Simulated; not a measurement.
# HgAg2I4, PBE: a self-consistent calculation at fixed positions

Program: an electronic-structure code (development build), plane waves with its own PAW datasets. The cell is strained, with displaced atoms. It was generated, and needn't be a real material.

## Input

Lengths are in Å, energies in eV and positions fractional. Keys for the starting density, mixing and convergence are left out.

```yaml
crystal:
  lattice:
    - [-0.004291, 6.427755, 0.0101]
    - [6.453332, -0.004291, 0.017487]
    - [3.207035, 3.201632, -6.431626]
  atoms:
    - { symbol: Hg, position: [0.998497, 0.003105, 0.998131] }
    - { symbol: Ag, position: [0.496217, 0.472946, 0.008527] }
    - { symbol: I, position: [0.38996, 0.406136, 0.724912] }
    - { symbol: I, position: [0.609567, 0.140458, 0.2424] }
    - { symbol: I, position: [0.857797, 0.858856, 0.752954] }
    - { symbol: I, position: [0.13872, 0.632406, 0.269344] }
    - { symbol: Ag, position: [0.742495, 0.231342, 0.513207] }
kpoints:
  mp_grid: { grid: [3, 3, 3], shift: [0.5, 0.5, 0.5] }
magnetization:
  spin_polarized: false
scf:
  occupations: { method: fermi_dirac }
  lower_state_search: "off"
hamiltonian:
  pseudopotentials: { kind: paw }
  xc: pbe
basis:
  ecutwfc: 420
```

## Result

- Free energy: -59047.9227 eV per cell, -8435.4175 eV per atom (its zero depends on the PAW datasets)
- Energy extrapolated to zero smearing: -59047.9223 eV per cell
- Valence electrons: 126
- k-points at the start of the run: 14
- Spin: not polarised

Electrons near each atom are the smooth valence density's integral over a sphere (radii in Å: Hg 1.40, Ag 1.40, I 1.40). The spheres may overlap, only waves up to 11 Å⁻¹ are summed, and the values aren't ionic charges.

| Atom | Electrons |
|---|---|
| Hg 1 | 18.47 |
| Ag 2 | 18.11 |
| I 3 | 15.09 |
| I 4 | 15.15 |
| I 5 | 15.10 |
| I 6 | 15.05 |
| Ag 7 | 18.01 |

Long-wave Fourier components of the smooth valence density, as its integral over the cell times exp(-iG·r), in electrons:

| h k l | d, Å | Re | Im |
|---|---|---|---|
| 0 0 1 | 6.445 | 14.6 | 0.65 |
| 0 1 0 | 5.783 | -0.75 | -17.1 |
| 1 0 0 | 5.760 | -4.23 | 16.7 |
| 0 1 1 | 5.758 | -0.08 | 12.1 |
| 1 0 1 | 5.745 | -3.84 | -12.5 |
| 1 -1 0 | 4.557 | 15.9 | -1.34 |
| 1 1 1 | 4.551 | 15.6 | -2.52 |
| 1 1 0 | 3.728 | 45.4 | 51.6 |
| 1 -1 1 | 3.724 | 39.0 | 42.1 |
| 1 -1 -1 | 3.718 | 45.5 | -48.1 |
| 1 1 2 | 3.707 | 42.3 | -44.9 |
| 0 1 -1 | 3.586 | 3.49 | 11.7 |
| 1 0 -1 | 3.577 | 5.23 | -12.3 |
| 0 1 2 | 3.568 | -3.79 | -16.4 |

This state isn't known to be the ground state.
